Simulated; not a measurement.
# B2I2, r2SCAN: a self-consistent calculation at fixed positions

Program: an electronic-structure code (development build), plane waves with its own PAW datasets. The cell is a known structure type with other elements put in, then strained and with its atoms displaced. It was generated, and needn't be a real material.

## Input

Lengths are in Å, energies in eV and positions fractional. Keys for the starting density, mixing and convergence are left out.

```yaml
crystal:
  lattice:
    - [4.178327, -0.000773, 0.006342]
    - [-2.089833, 3.599499, -0.001189]
    - [0.010433, 0.003765, 6.849606]
  atoms:
    - { symbol: B, position: [0.345633, 0.703554, 0.965041] }
    - { symbol: B, position: [0.649607, 0.297041, 0.497546] }
    - { symbol: I, position: [0.332224, 0.686006, 0.415183] }
    - { symbol: I, position: [0.658527, 0.295251, 0.853732] }
kpoints:
  mp_grid: { grid: [5, 5, 3], shift: [0.5, 0.5, 0.0] }
magnetization:
  spin_polarized: false
scf:
  occupations: { method: fermi_dirac, width: 0.0614 }
  lower_state_search: "off"
hamiltonian:
  pseudopotentials: { kind: paw }
  xc: r2scan
basis:
  ecutwfc: 500
```

## Result

- Free energy: -15361.4982 eV per cell, -3840.3745 eV per atom (its zero depends on the PAW datasets)
- Energy extrapolated to zero smearing: -15361.4850 eV per cell
- Valence electrons: 40
- k-points at the start of the run: 38
- Spin: not polarised

Electrons near each atom are the smooth valence density's integral over a sphere (radii in Å: B 1.15, I 1.40). The spheres may overlap, only waves up to 11 Å⁻¹ are summed, and the values aren't ionic charges.

| Atom | Electrons |
|---|---|
| B 1 | 2.29 |
| B 2 | 2.42 |
| I 3 | 15.09 |
| I 4 | 15.11 |

Long-wave Fourier components of the smooth valence density, as its integral over the cell times exp(-iG·r), in electrons:

| h k l | d, Å | Re | Im |
|---|---|---|---|
| 0 0 1 | 6.850 | -3.92 | 4.80 |
| 1 -1 0 | 3.614 | -16.6 | 0.46 |
| 1 0 0 | 3.613 | -13.9 | -0.43 |
| 0 1 0 | 3.599 | -8.78 | -0.41 |
| 0 0 2 | 3.425 | 5.42 | 21.1 |
| 1 0 1 | 3.200 | -10.4 | 8.97 |
| 1 -1 1 | 3.199 | 11.8 | -12.3 |
| 1 -1 -1 | 3.194 | -9.05 | -7.46 |
| 1 0 -1 | 3.192 | 12.5 | 13.1 |
| 0 1 1 | 3.188 | 14.5 | -12.2 |
| 0 1 -1 | 3.185 | -11.0 | -11.6 |
| 1 0 2 | 2.490 | -1.96 | -13.6 |
| 1 -1 2 | 2.489 | -1.87 | -5.14 |
| 1 -1 -2 | 2.483 | -2.11 | 14.8 |

This state isn't known to be the ground state.
